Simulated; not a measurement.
# Sr2Se2Cu2F2, PBE: a self-consistent calculation at fixed positions

Program: an electronic-structure code (development build), plane waves with its own PAW datasets. The cell is a known structure type with other elements put in, at an estimated volume. It was generated, and needn't be a real material.

## Input

Lengths are in Å, energies in eV and positions fractional. Keys for the starting density, mixing and convergence are left out.

```yaml
crystal:
  lattice:
    - [4.070354, 0.0, 0.0]
    - [0.0, 4.070354, 0.0]
    - [0.0, 0.0, 8.909302]
  atoms:
    - { symbol: Sr, position: [0.25, 0.25, 0.1677] }
    - { symbol: Sr, position: [0.75, 0.75, 0.8323] }
    - { symbol: Se, position: [0.25, 0.25, 0.6648] }
    - { symbol: Se, position: [0.75, 0.75, 0.3352] }
    - { symbol: Cu, position: [0.25, 0.75, 0.0] }
    - { symbol: Cu, position: [0.75, 0.25, 0.0] }
    - { symbol: F, position: [0.25, 0.75, 0.5] }
    - { symbol: F, position: [0.75, 0.25, 0.5] }
kpoints:
  mp_grid: { grid: [5, 5, 2], shift: [0.5, 0.5, 0.5] }
magnetization:
  spin_polarized: false
scf:
  occupations: { method: fermi_dirac, width: 0.0168 }
  lower_state_search: "off"
hamiltonian:
  pseudopotentials: { kind: paw }
  xc: pbe
basis:
  ecutwfc: 420
```

## Result

- Free energy: -32886.9188 eV per cell, -4110.8649 eV per atom (its zero depends on the PAW datasets)
- Energy extrapolated to zero smearing: -32886.9127 eV per cell
- Valence electrons: 104
- k-points at the start of the run: 6
- Spin: not polarised

Electrons near each atom are the smooth valence density's integral over a sphere (radii in Å: Sr 1.40, Se 1.40, Cu 1.40, F 0.96). The spheres may overlap, only waves up to 11 Å⁻¹ are summed, and the values aren't ionic charges.

| Atom | Electrons |
|---|---|
| Sr 1 | 8.39 |
| Sr 2 | 8.39 |
| Se 3 | 14.63 |
| Se 4 | 14.63 |
| Cu 5 | 18.61 |
| Cu 6 | 18.61 |
| F 7 | 6.56 |
| F 8 | 6.56 |

Long-wave Fourier components of the smooth valence density, as its integral over the cell times exp(-iG·r), in electrons:

| h k l | d, Å | Re | Im |
|---|---|---|---|
| 0 0 1 | 8.909 | 16.3 | 0.00 |
| 0 0 2 | 4.455 | 26.4 | 0.00 |
| 0 1 1 | 3.702 | 11.0 | 0.00 |
| 0 1 -1 | 3.702 | -11.0 | 0.00 |
| 1 0 1 | 3.702 | 11.0 | 0.00 |
| 1 0 -1 | 3.702 | -11.0 | 0.00 |
| 0 1 2 | 3.005 | -26.9 | 0.00 |
| 0 1 -2 | 3.005 | 26.9 | 0.00 |
| 1 0 2 | 3.005 | -26.9 | 0.00 |
| 1 0 -2 | 3.005 | 26.9 | 0.00 |
| 0 0 3 | 2.970 | 30.5 | 0.00 |
| 1 1 0 | 2.878 | 9.54 | 0.00 |
| 1 -1 0 | 2.878 | -9.54 | 0.00 |
| 1 1 1 | 2.739 | 23.6 | 0.00 |

This state isn't known to be the ground state.
